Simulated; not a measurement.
# Th4Se8, r2SCAN: a self-consistent calculation at fixed positions

Program: an electronic-structure code (development build), plane waves with its own PAW datasets. The cell is a known structure type with other elements put in, at an estimated volume, with no exact symmetry. It was generated, and needn't be a real material.

## Input

Lengths are in Å, energies in eV and positions fractional. Keys for the starting density, mixing and convergence are left out.

```yaml
crystal:
  lattice:
    - [9.03970109, -0.02583637, -0.04805694]
    - [-0.02177697, 7.72197489, 0.01808807]
    - [-0.02379666, 0.01062714, 4.42313186]
  atoms:
    - { symbol: Th, position: [0.1232, 0.251055, 0.29174] }
    - { symbol: Th, position: [0.871016, 0.765715, 0.743163] }
    - { symbol: Th, position: [0.620697, 0.252649, 0.766895] }
    - { symbol: Th, position: [0.369695, 0.756496, 0.259579] }
    - { symbol: Se, position: [0.054302, 0.845418, 0.243813] }
    - { symbol: Se, position: [0.931258, 0.152047, 0.757762] }
    - { symbol: Se, position: [0.566158, 0.636827, 0.719664] }
    - { symbol: Se, position: [0.439619, 0.357287, 0.244678] }
    - { symbol: Se, position: [0.82883, 0.453636, 0.264185] }
    - { symbol: Se, position: [0.181414, 0.557662, 0.764483] }
    - { symbol: Se, position: [0.319587, 0.017675, 0.747624] }
    - { symbol: Se, position: [0.677845, 0.963295, 0.264294] }
kpoints:
  mp_grid: { grid: [2, 3, 4], shift: [0.0, 0.5, 0.0] }
magnetization:
  spin_polarized: false
scf:
  occupations: { method: fermi_dirac, width: 0.0187 }
  lower_state_search: "off"
hamiltonian:
  pseudopotentials: { kind: paw }
  xc: r2scan
basis:
  ecutwfc: 500
```

## Result

- Free energy: -96826.7636 eV per cell, -8068.8970 eV per atom (its zero depends on the PAW datasets)
- Energy extrapolated to zero smearing: -96826.7636 eV per cell
- Valence electrons: 176
- k-points at the start of the run: 14
- Spin: not polarised

Electrons near each atom are the smooth valence density's integral over a sphere (radii in Å: Th 1.40, Se 1.40). The spheres may overlap, only waves up to 11 Å⁻¹ are summed, and the values aren't ionic charges.

| Atom | Electrons |
|---|---|
| Th 1 | 8.40 |
| Th 2 | 8.46 |
| Th 3 | 8.43 |
| Th 4 | 8.45 |
| Se 5 | 15.31 |
| Se 6 | 15.29 |
| Se 7 | 15.26 |
| Se 8 | 15.27 |
| Se 9 | 15.08 |
| Se 10 | 15.09 |
| Se 11 | 15.13 |
| Se 12 | 15.10 |

Long-wave Fourier components of the smooth valence density, as the integral over the cell of the density times exp(-iG·r), in electrons:

| h k l | d, Å | Re | Im |
|---|---|---|---|
| 1 0 0 | 9.039 | 0.53 | 1.11 |
| 0 1 0 | 7.722 | 0.18 | 2.54 |
| 1 -1 0 | 5.888 | 4.00 | -0.20 |
| 1 1 0 | 5.855 | 12.4 | 0.84 |
| 2 0 0 | 4.520 | 4.84 | 1.85 |
| 0 0 1 | 4.423 | -4.03 | 0.01 |
| 1 0 -1 | 3.990 | -7.83 | -1.49 |
| 1 0 1 | 3.956 | 11.7 | -3.23 |
| 2 -1 0 | 3.910 | -17.5 | 3.73 |
| 2 1 0 | 3.891 | 12.9 | -0.80 |
| 0 2 0 | 3.861 | 7.33 | 2.98 |
| 0 1 1 | 3.846 | -1.57 | -0.68 |
| 0 1 -1 | 3.830 | 2.74 | -2.25 |
| 1 -2 0 | 3.558 | -1.63 | 0.71 |

This state isn't known to be the ground state.
